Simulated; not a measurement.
# Si2DyAl2, PBE: a self-consistent calculation at fixed positions

Program: an electronic-structure code (development build), plane waves with its own PAW datasets. The cell matches entry 1521450 of the Crystallography Open Database, at 1.024 times its volume per atom.

## Input

Lengths are in Å, energies in eV and positions fractional. Keys for the starting density, mixing and convergence are left out.

```yaml
crystal:
  lattice:
    - [4.217555, 0.0, 0.0]
    - [-2.108777, 3.652513, 0.0]
    - [0.0, 0.0, 6.620099]
  atoms:
    - { symbol: Si, position: [0.3333, 0.6667, 0.2585] }
    - { symbol: Si, position: [0.6667, 0.3333, 0.7415] }
    - { symbol: Dy, position: [0.0, 0.0, 0.0] }
    - { symbol: Al, position: [0.3333, 0.6667, 0.6459] }
    - { symbol: Al, position: [0.6667, 0.3333, 0.3541] }
kpoints:
  mp_grid: { grid: [5, 5, 3], shift: [0.0, 0.0, 0.0] }
magnetization:
  spin_polarized: false
scf:
  occupations: { method: fermi_dirac, width: 0.0776 }
  lower_state_search: "off"
hamiltonian:
  pseudopotentials: { kind: paw }
  xc: pbe
basis:
  ecutwfc: 420
```

## Result

- Free energy: -12950.2486 eV per cell, -2590.0497 eV per atom (its zero depends on the PAW datasets)
- Energy extrapolated to zero smearing: -12949.9472 eV per cell
- Valence electrons: 34
- k-points at the start of the run: 24
- Spin: not polarised

Electrons near each atom are the smooth valence density's integral over a sphere (radii in Å: Si 1.40, Dy 1.40, Al 1.40). The spheres may overlap, only waves up to 11 Å⁻¹ are summed, and the values aren't ionic charges.

| Atom | Electrons |
|---|---|
| Si 1 | 3.49 |
| Si 2 | 3.49 |
| Dy 3 | 17.93 |
| Al 4 | 2.15 |
| Al 5 | 2.15 |

Long-wave Fourier components of the smooth valence density, as its integral over the cell times exp(-iG·r), in electrons:

| h k l | d, Å | Re | Im |
|---|---|---|---|
| 0 0 1 | 6.620 | 14.9 | 0.00 |
| 0 1 0 | 3.652 | 11.6 | 0.00 |
| 1 0 0 | 3.652 | 11.6 | 0.00 |
| 1 -1 0 | 3.652 | 11.6 | 0.00 |
| 0 0 2 | 3.310 | 10.3 | 0.00 |
| 1 0 1 | 3.198 | 12.2 | 0.00 |
| 1 0 -1 | 3.198 | 15.1 | 0.00 |
| 0 1 1 | 3.198 | 15.1 | 0.00 |
| 0 1 -1 | 3.198 | 12.2 | 0.00 |
| 1 -1 1 | 3.198 | 15.1 | 0.00 |
| 1 -1 -1 | 3.198 | 12.2 | 0.00 |
| 0 1 2 | 2.453 | 11.3 | 0.00 |
| 0 1 -2 | 2.453 | 11.3 | 0.00 |
| 1 0 2 | 2.453 | 11.3 | 0.00 |

This state isn't known to be the ground state.
